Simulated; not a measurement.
# S4Tl3TaSn2Mn2Na, a composed functional: a self-consistent calculation at fixed positions

Program: an electronic-structure code (development build), plane waves with its own PAW datasets. The cell is a stack of two films. It was generated, and needn't be a real material.

## Input

Lengths are in Å, energies in eV and positions fractional. Keys for the starting density, mixing and convergence are left out.

```yaml
crystal:
  lattice:
    - [6.451435, -0.070916, 0.01979]
    - [-2.597939, 5.926628, 0.001368]
    - [0.026837, 0.013915, 8.852699]
  atoms:
    - { symbol: S, position: [0.258159, 0.488482, 0.541644] }
    - { symbol: S, position: [0.408093, 0.995783, 0.297736] }
    - { symbol: S, position: [0.866886, 0.805698, 0.546292] }
    - { symbol: S, position: [0.919124, 0.514282, 0.116292] }
    - { symbol: Tl, position: [0.492685, 0.558021, 0.207075] }
    - { symbol: Tl, position: [0.987252, 0.073497, 0.208331] }
    - { symbol: Tl, position: [0.753431, 0.345371, 0.557076] }
    - { symbol: Ta, position: [0.264694, 0.836957, 0.545346] }
    - { symbol: Sn, position: [0.412183, 0.476897, 0.903765] }
    - { symbol: Sn, position: [0.896186, 0.705059, 0.918144] }
    - { symbol: Mn, position: [0.178145, 0.58847, 0.759522] }
    - { symbol: Mn, position: [0.183313, 0.116236, 0.764024] }
    - { symbol: Na, position: [0.673958, 0.082381, 0.917278] }
kpoints:
  mp_grid: { grid: [3, 3, 2], shift: [0.5, 0.5, 0.5] }
magnetization:
  spin_polarized: false
scf:
  occupations: { method: cold, width: 0.0697 }
  lower_state_search: "off"
hamiltonian:
  pseudopotentials: { kind: paw }
  xc:
    exchange: { pbe: { weight: 1.0, kappa: 1.297, mu: 0.2779 } }
    correlation: { pbe: { weight: 1.0, beta: 0.0364 } }
total_charge: 1
basis:
  ecutwfc: 420
```

## Result

- Free energy: -70044.4251 eV per cell, -5388.0327 eV per atom (its zero depends on the PAW datasets)
- Energy extrapolated to zero smearing: -70044.4228 eV per cell
- Valence electrons: 142
- k-points at the start of the run: 9
- Spin: not polarised

Electrons near each atom are the smooth valence density's integral over a sphere (radii in Å: S 1.32, Tl 1.40, Ta 1.40, Sn 1.40, Mn 1.40, Na 1.40). The spheres may overlap, only waves up to 11 Å⁻¹ are summed, and the values aren't ionic charges.

| Atom | Electrons |
|---|---|
| S 1 | 5.56 |
| S 2 | 5.25 |
| S 3 | 5.22 |
| S 4 | 5.41 |
| Tl 5 | 11.21 |
| Tl 6 | 11.14 |
| Tl 7 | 11.20 |
| Ta 8 | 11.25 |
| Sn 9 | 12.50 |
| Sn 10 | 12.49 |
| Mn 11 | 14.93 |
| Mn 12 | 14.10 |
| Na 13 | 8.15 |

Long-wave Fourier components of the smooth valence density, as its integral over the cell times exp(-iG·r), in electrons:

| h k l | d, Å | Re | Im |
|---|---|---|---|
| 0 0 1 | 8.852 | 7.14 | 25.0 |
| 0 1 0 | 5.898 | -13.6 | 7.90 |
| 1 0 0 | 5.880 | 9.37 | -17.3 |
| 1 -1 0 | 5.428 | 6.42 | -3.25 |
| 0 1 1 | 4.915 | -9.09 | -7.73 |
| 1 0 1 | 4.914 | 18.4 | 18.3 |
| 0 1 -1 | 4.901 | -5.56 | 8.32 |
| 1 0 -1 | 4.883 | -19.2 | -0.90 |
| 1 -1 1 | 4.635 | 26.6 | -3.46 |
| 1 -1 -1 | 4.620 | 14.7 | 15.1 |
| 0 0 2 | 4.426 | -9.20 | 2.39 |
| 1 0 2 | 3.548 | -4.99 | 17.3 |
| 0 1 2 | 3.546 | -7.22 | 9.61 |
| 0 1 -2 | 3.535 | -3.15 | 4.81 |

This state isn't known to be the ground state.
